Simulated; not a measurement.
# Ir2KIn9, r2SCAN: a self-consistent calculation at fixed positions

Program: an electronic-structure code (development build), plane waves with its own PAW datasets. The cell is a crystal's, with a point defect. It was generated, and needn't be a real material.

## Input

Lengths are in Å, energies in eV and positions fractional. Keys for the starting density, mixing and convergence are left out.

```yaml
crystal:
  lattice:
    - [4.754381, 7.681718, -0.136748]
    - [-4.216031, 7.370901, -0.083326]
    - [-0.025759, -0.061265, 4.260835]
  atoms:
    - { symbol: Ir, position: [0.68966, 0.633433, 0.996087] }
    - { symbol: Ir, position: [0.321313, 0.347414, 0.046696] }
    - { symbol: K, position: [0.015659, 0.015198, 0.017421] }
    - { symbol: In, position: [0.405442, 0.816074, 0.517107] }
    - { symbol: In, position: [0.184625, 0.2197, 0.503737] }
    - { symbol: In, position: [0.796937, 0.428381, 0.475206] }
    - { symbol: In, position: [0.582738, 0.21328, 0.540439] }
    - { symbol: In, position: [0.768666, 0.822604, 0.518016] }
    - { symbol: In, position: [0.225045, 0.57443, 0.44911] }
    - { symbol: In, position: [0.995838, 0.48426, 0.022264] }
    - { symbol: In, position: [0.480913, 0.506957, 0.992843] }
    - { symbol: In, position: [0.503168, 0.010925, 0.005551] }
kpoints:
  mp_grid: { grid: [3, 3, 4], shift: [0.5, 0.5, 0.5] }
magnetization:
  spin_polarized: false
scf:
  occupations: { method: fermi_dirac }
  lower_state_search: "off"
hamiltonian:
  pseudopotentials: { kind: paw }
  xc: r2scan
basis:
  ecutwfc: 500
```

## Result

- Free energy: -75947.7252 eV per cell, -6328.9771 eV per atom (its zero depends on the PAW datasets)
- Energy extrapolated to zero smearing: -75947.6912 eV per cell
- Valence electrons: 160
- k-points at the start of the run: 18
- Spin: not polarised

Electrons near each atom are the smooth valence density's integral over a sphere (radii in Å: Ir 1.40, K 1.40, In 1.40). The spheres may overlap, only waves up to 11 Å⁻¹ are summed, and the values aren't ionic charges.

| Atom | Electrons |
|---|---|
| Ir 1 | 16.21 |
| Ir 2 | 16.36 |
| K 3 | 7.82 |
| In 4 | 11.44 |
| In 5 | 11.52 |
| In 6 | 11.62 |
| In 7 | 11.51 |
| In 8 | 11.45 |
| In 9 | 11.65 |
| In 10 | 11.75 |
| In 11 | 11.76 |
| In 12 | 11.62 |

Long-wave Fourier components of the smooth valence density, as its integral over the cell times exp(-iG·r), in electrons:

| h k l | d, Å | Re | Im |
|---|---|---|---|
| 1 0 0 | 7.939 | -25.1 | -1.42 |
| 1 1 0 | 7.510 | -27.0 | -2.42 |
| 0 1 0 | 7.464 | -29.4 | -4.85 |
| 2 1 0 | 4.506 | 14.1 | -11.6 |
| 1 -1 0 | 4.477 | 13.6 | 3.55 |
| 0 0 1 | 4.259 | 3.59 | -5.12 |
| 1 2 0 | 4.245 | 13.3 | 3.75 |
| 2 0 0 | 3.970 | -7.19 | 0.55 |
| 1 0 -1 | 3.792 | 0.04 | 3.52 |
| 2 2 0 | 3.755 | -6.73 | 3.45 |
| 1 1 -1 | 3.751 | -9.94 | -1.79 |
| 0 2 0 | 3.732 | 9.92 | 4.14 |
| 1 0 1 | 3.716 | -12.4 | -4.36 |
| 0 1 -1 | 3.708 | -11.3 | -7.81 |

This state isn't known to be the ground state.
